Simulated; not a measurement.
# CoCrF6, r2SCAN with spin-orbit coupling: a self-consistent calculation at fixed positions

Program: an electronic-structure code (development build), plane waves with its own PAW datasets. The cell is a known structure type with other elements put in, at an estimated volume. It was generated, and needn't be a real material.

## Input

Lengths are in Å, energies in eV and positions fractional. Keys for the starting density, mixing and convergence are left out.

```yaml
crystal:
  lattice:
    - [0.0, 5.441395, 0.0]
    - [5.441395, 0.0, 0.0]
    - [2.720697, 2.720697, -4.151124]
  atoms:
    - { symbol: Co, position: [0.0, 0.0, 0.0], spin: 3, spin_axis: [0.48068, 0.48068, -0.73341] }
    - { symbol: Cr, position: [0.5, 0.5, 0.0], spin: 3, spin_axis: [0.48068, 0.48068, -0.73341] }
    - { symbol: F, position: [0.244, 0.244, 0.0] }
    - { symbol: F, position: [0.244, 0.756, 0.0] }
    - { symbol: F, position: [0.756, 0.756, 0.0] }
    - { symbol: F, position: [0.756, 0.244, 0.0] }
    - { symbol: F, position: [0.216, 0.216, 0.568] }
    - { symbol: F, position: [0.784, 0.784, 0.432] }
kpoints:
  mp_grid: { grid: [4, 4, 4], shift: [0.0, 0.0, 0.5] }
magnetization:
  noncollinear: true
  spin_orbit: true
scf:
  occupations: { method: fermi_dirac }
hamiltonian:
  pseudopotentials: { kind: paw_fr }
  xc: r2scan
basis:
  ecutwfc: 500
```

## Result

- Free energy: -13372.0057 eV per cell, -1671.5007 eV per atom (its zero depends on the PAW datasets)
- Energy extrapolated to zero smearing: -13372.0036 eV per cell
- Valence electrons: 73
- k-points at the start of the run: 20
- Spin: spinor wavefunctions
- Total spin moment of the cell: about (3.4, 3.4, -5.1) μB

Electrons near each atom are the smooth valence density's integral over a sphere (radii in Å: Co 1.39, Cr 1.40, F 0.96). The spheres may overlap, only waves up to 11 Å⁻¹ are summed, and the values aren't ionic charges. The spin moments are the program's own, under a smooth weight round each atom that overlaps its neighbours', so an atom can show some of a neighbour's spin and they needn't add up to the total.

| Atom | Electrons | Spin moment (x, y, z), μB |
|---|---|---|
| Co 1 | 17.77 | 1.50, 1.50, -2.29 |
| Cr 2 | 13.09 | 1.34, 1.34, -2.05 |
| F 3 | 6.76 | 0.18, 0.18, -0.27 |
| F 4 | 6.76 | 0.18, 0.18, -0.27 |
| F 5 | 6.76 | 0.18, 0.18, -0.27 |
| F 6 | 6.76 | 0.18, 0.18, -0.27 |
| F 7 | 6.72 | 0.21, 0.21, -0.32 |
| F 8 | 6.72 | 0.21, 0.21, -0.32 |

Long-wave Fourier components of the smooth valence density, as its integral over the cell times exp(-iG·r), in electrons:

| h k l | d, Å | Re | Im |
|---|---|---|---|
| 0 1 0 | 4.551 | 6.79 | 0.00 |
| 1 0 0 | 4.551 | 6.79 | 0.00 |
| 0 1 1 | 4.551 | 6.79 | 0.00 |
| 1 0 1 | 4.551 | 6.79 | 0.00 |
| 0 0 1 | 4.151 | 38.1 | 0.00 |
| 1 -1 0 | 3.848 | 35.9 | 0.00 |
| 1 1 1 | 3.848 | 35.9 | 0.00 |
| 1 1 0 | 2.822 | 11.0 | 0.00 |
| 1 -1 1 | 2.822 | 11.0 | 0.00 |
| 1 -1 -1 | 2.822 | 11.0 | 0.00 |
| 1 1 2 | 2.822 | 11.0 | 0.00 |
| 0 2 1 | 2.721 | 9.72 | 0.00 |
| 2 0 1 | 2.721 | 9.72 | 0.00 |
| 0 1 -1 | 2.467 | -2.17 | 0.00 |

This state isn't known to be the ground state.
